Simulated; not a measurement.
# Se3, r2SCAN: a self-consistent calculation at fixed positions

Program: an electronic-structure code (development build), plane waves with its own PAW datasets. The cell matches entry 9011648 of the Crystallography Open Database, at 0.992 times its volume per atom.

## Input

Lengths are in Å, energies in eV and positions fractional. Keys for the starting density, mixing and convergence are left out.

```yaml
crystal:
  lattice:
    - [4.355665, 0.0, 0.0]
    - [-2.177832, 3.772117, 0.0]
    - [0.0, 0.0, 4.943999]
  atoms:
    - { symbol: Se, position: [0.2254, 0.0, 0.33333] }
    - { symbol: Se, position: [0.0, 0.2254, 0.66666] }
    - { symbol: Se, position: [0.7746, 0.7746, 0.0] }
kpoints:
  mp_grid: { grid: [5, 5, 4], shift: [0.0, 0.0, 0.5] }
magnetization:
  spin_polarized: false
scf:
  occupations: { method: fermi_dirac, width: 0.035 }
  lower_state_search: "off"
hamiltonian:
  pseudopotentials: { kind: paw }
  xc: r2scan
basis:
  ecutwfc: 500
```

## Result

- Free energy: -16434.3593 eV per cell, -5478.1198 eV per atom (its zero depends on the PAW datasets)
- Energy extrapolated to zero smearing: -16434.3593 eV per cell
- Valence electrons: 48
- k-points at the start of the run: 14
- Spin: not polarised

Electrons near each atom are the smooth valence density's integral over a sphere (radii in Å: Se 1.40). The spheres may overlap, only waves up to 11 Å⁻¹ are summed, and the values aren't ionic charges.

| Atom | Electrons |
|---|---|
| Se 1 | 14.98 |
| Se 2 | 14.98 |
| Se 3 | 14.98 |

Long-wave Fourier components of the smooth valence density, as its integral over the cell times exp(-iG·r), in electrons:

| h k l | d, Å | Re | Im |
|---|---|---|---|
| 0 1 0 | 3.772 | 16.0 | 0.00 |
| 1 0 0 | 3.772 | 16.0 | 0.00 |
| 1 -1 0 | 3.772 | 16.0 | 0.00 |
| 0 1 1 | 2.999 | 4.64 | 8.03 |
| 0 1 -1 | 2.999 | -13.8 | 24.0 |
| 1 0 1 | 2.999 | -13.8 | 24.0 |
| 1 0 -1 | 2.999 | 4.64 | 8.03 |
| 1 -1 1 | 2.999 | -9.27 | 0.00 |
| 1 -1 -1 | 2.999 | 27.7 | 0.00 |
| 1 1 0 | 2.178 | -5.50 | -13.9 |
| 1 -2 0 | 2.178 | -5.50 | -13.9 |
| 2 -1 0 | 2.178 | -5.50 | 13.9 |
| 0 1 2 | 2.068 | -10.4 | 17.9 |
| 0 1 -2 | 2.068 | 3.60 | 6.23 |

This state isn't known to be the ground state.
